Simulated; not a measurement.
# Ti5Ho, PBE: a self-consistent calculation at fixed positions

Program: an electronic-structure code (development build), plane waves with its own PAW datasets. The cell is a known structure type with other elements put in, at an estimated volume. It was generated, and needn't be a real material.

## Input

Lengths are in Å, energies in eV and positions fractional. Keys for the starting density, mixing and convergence are left out.

```yaml
crystal:
  lattice:
    - [2.62543516, 4.5473828, 0.0]
    - [-2.62543516, 4.5473828, 0.0]
    - [0.0, 0.0, 4.08205645]
  atoms:
    - { symbol: Ti, position: [0.3333, 0.3334, 0.0], spin: 1, spin_axis: [-0.23735, 0.72594, 0.64551] }
    - { symbol: Ti, position: [0.6666, 0.6667, 0.0], spin: 1, spin_axis: [-0.53145, -0.67756, 0.50841] }
    - { symbol: Ho, position: [0.0, 0.0, 0.0], spin: 4, spin_axis: [-0.44818, 0.70953, -0.54378] }
    - { symbol: Ti, position: [0.5, 0.5, 0.5], spin: 1, spin_axis: [0.96912, 0.24657, -0.00272] }
    - { symbol: Ti, position: [0.5, 0.0, 0.5], spin: 1, spin_axis: [0.51564, 0.6837, -0.51641] }
    - { symbol: Ti, position: [0.0, 0.5, 0.5], spin: 1, spin_axis: [-0.54137, -0.75067, -0.3787] }
kpoints:
  mp_grid: { grid: [4, 4, 5], shift: [0.0, 0.0, 0.0] }
magnetization:
  noncollinear: true
  spin_orbit: false
scf:
  occupations: { method: fermi_dirac, width: 0.0513 }
hamiltonian:
  pseudopotentials: { kind: paw }
  xc: pbe
basis:
  ecutwfc: 420
```

## Result

- Free energy: -23813.8589 eV per cell, -3968.9765 eV per atom (its zero depends on the PAW datasets)
- Energy extrapolated to zero smearing: -23813.8042 eV per cell
- Valence electrons: 81
- k-points at the start of the run: 48
- Spin: spinor wavefunctions
- Total spin moment of the cell: about (-3.4, 2.7, -0.7) μB

Electrons near each atom are the smooth valence density's integral over a sphere (radii in Å: Ti 1.40, Ho 1.40). The spheres may overlap, only waves up to 11 Å⁻¹ are summed, and the values aren't ionic charges. The spin moments are the program's own, under a smooth weight round each atom that overlaps its neighbours', so an atom can show some of a neighbour's spin and they needn't add up to the total.

| Atom | Electrons | Spin moment (x, y, z), μB |
|---|---|---|
| Ti 1 | 11.48 | -0.04, 0.03, -0.01 |
| Ti 2 | 11.48 | -0.04, 0.03, -0.01 |
| Ho 3 | 19.02 | -2.86, 2.30, -0.60 |
| Ti 4 | 11.46 | -0.04, 0.03, -0.01 |
| Ti 5 | 11.46 | -0.06, 0.05, -0.01 |
| Ti 6 | 11.46 | -0.06, 0.05, -0.01 |

Long-wave Fourier components of the smooth valence density, as its integral over the cell times exp(-iG·r), in electrons:

| h k l | d, Å | Re | Im |
|---|---|---|---|
| 0 1 0 | 4.547 | -2.14 | 0.00 |
| 1 0 0 | 4.547 | -2.14 | 0.00 |
| 1 1 0 | 4.547 | -2.13 | 0.00 |
| 0 0 1 | 4.082 | 7.14 | 0.00 |
| 0 1 1 | 3.038 | 13.6 | 0.00 |
| 0 1 -1 | 3.038 | 13.6 | 0.00 |
| 1 0 1 | 3.038 | 13.6 | 0.00 |
| 1 0 -1 | 3.038 | 13.6 | 0.00 |
| 1 1 1 | 3.038 | 13.6 | 0.00 |
| 1 1 -1 | 3.038 | 13.6 | 0.00 |
| 1 -1 0 | 2.625 | 18.8 | 0.01 |
| 1 2 0 | 2.625 | 18.8 | 0.00 |
| 2 1 0 | 2.625 | 18.8 | 0.00 |
| 0 2 0 | 2.274 | 21.9 | 0.00 |

This state isn't known to be the ground state. An open f shell has many self-consistent states, and a run often ends in a higher one.
